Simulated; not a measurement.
# Cd2H2, PBEsol: a self-consistent calculation at fixed positions

Program: an electronic-structure code (development build), plane waves with its own PAW datasets. The cell is a known structure type with other elements put in, at an estimated volume. It was generated, and needn't be a real material.

## Input

Lengths are in Å, energies in eV and positions fractional. Keys for the starting density, mixing and convergence are left out.

```yaml
crystal:
  lattice:
    - [1.813114, 3.14039, 0.0]
    - [-1.813103, 3.14039, 0.0]
    - [0.0, 0.0, 5.80955]
  atoms:
    - { symbol: Cd, position: [0.33333, 0.33334, 0.5] }
    - { symbol: Cd, position: [0.66667, 0.66666, 0.0] }
    - { symbol: H, position: [0.66667, 0.66666, 0.37901] }
    - { symbol: H, position: [0.33333, 0.33334, 0.87901] }
kpoints:
  mp_grid: { grid: [6, 6, 3], shift: [0.0, 0.0, 0.0] }
magnetization:
  spin_polarized: false
scf:
  occupations: { method: fermi_dirac }
  lower_state_search: "off"
hamiltonian:
  pseudopotentials: { kind: paw }
  xc: pbesol
basis:
  ecutwfc: 420
```

## Result

- Free energy: -16397.2780 eV per cell, -4099.3195 eV per atom (its zero depends on the PAW datasets)
- Energy extrapolated to zero smearing: -16397.2575 eV per cell
- Valence electrons: 42
- k-points at the start of the run: 14
- Spin: not polarised

Electrons near each atom are the smooth valence density's integral over a sphere (radii in Å: Cd 1.40, H 0.66). The spheres may overlap, only waves up to 11 Å⁻¹ are summed, and the values aren't ionic charges.

| Atom | Electrons |
|---|---|
| Cd 1 | 18.64 |
| Cd 2 | 18.64 |
| H 3 | 0.54 |
| H 4 | 0.54 |

Long-wave Fourier components of the smooth valence density, as its integral over the cell times exp(-iG·r), in electrons:

| h k l | d, Å | Re | Im |
|---|---|---|---|
| 0 1 0 | 3.140 | -14.5 | 0.00 |
| 1 0 0 | 3.140 | -14.5 | 0.00 |
| 1 1 0 | 3.140 | -14.5 | 0.00 |
| 0 0 2 | 2.905 | 26.3 | 1.29 |
| 0 1 1 | 2.763 | 0.71 | 21.2 |
| 0 1 -1 | 2.763 | -0.71 | 21.2 |
| 1 0 1 | 2.763 | 0.71 | 21.2 |
| 1 0 -1 | 2.763 | -0.71 | 21.2 |
| 1 1 1 | 2.763 | -0.71 | -21.2 |
| 1 1 -1 | 2.763 | 0.71 | -21.2 |
| 0 1 2 | 2.132 | -10.0 | -0.42 |
| 0 1 -2 | 2.132 | -10.0 | 0.42 |
| 1 0 2 | 2.132 | -10.0 | -0.42 |
| 1 0 -2 | 2.132 | -10.0 | 0.42 |

This state isn't known to be the ground state.
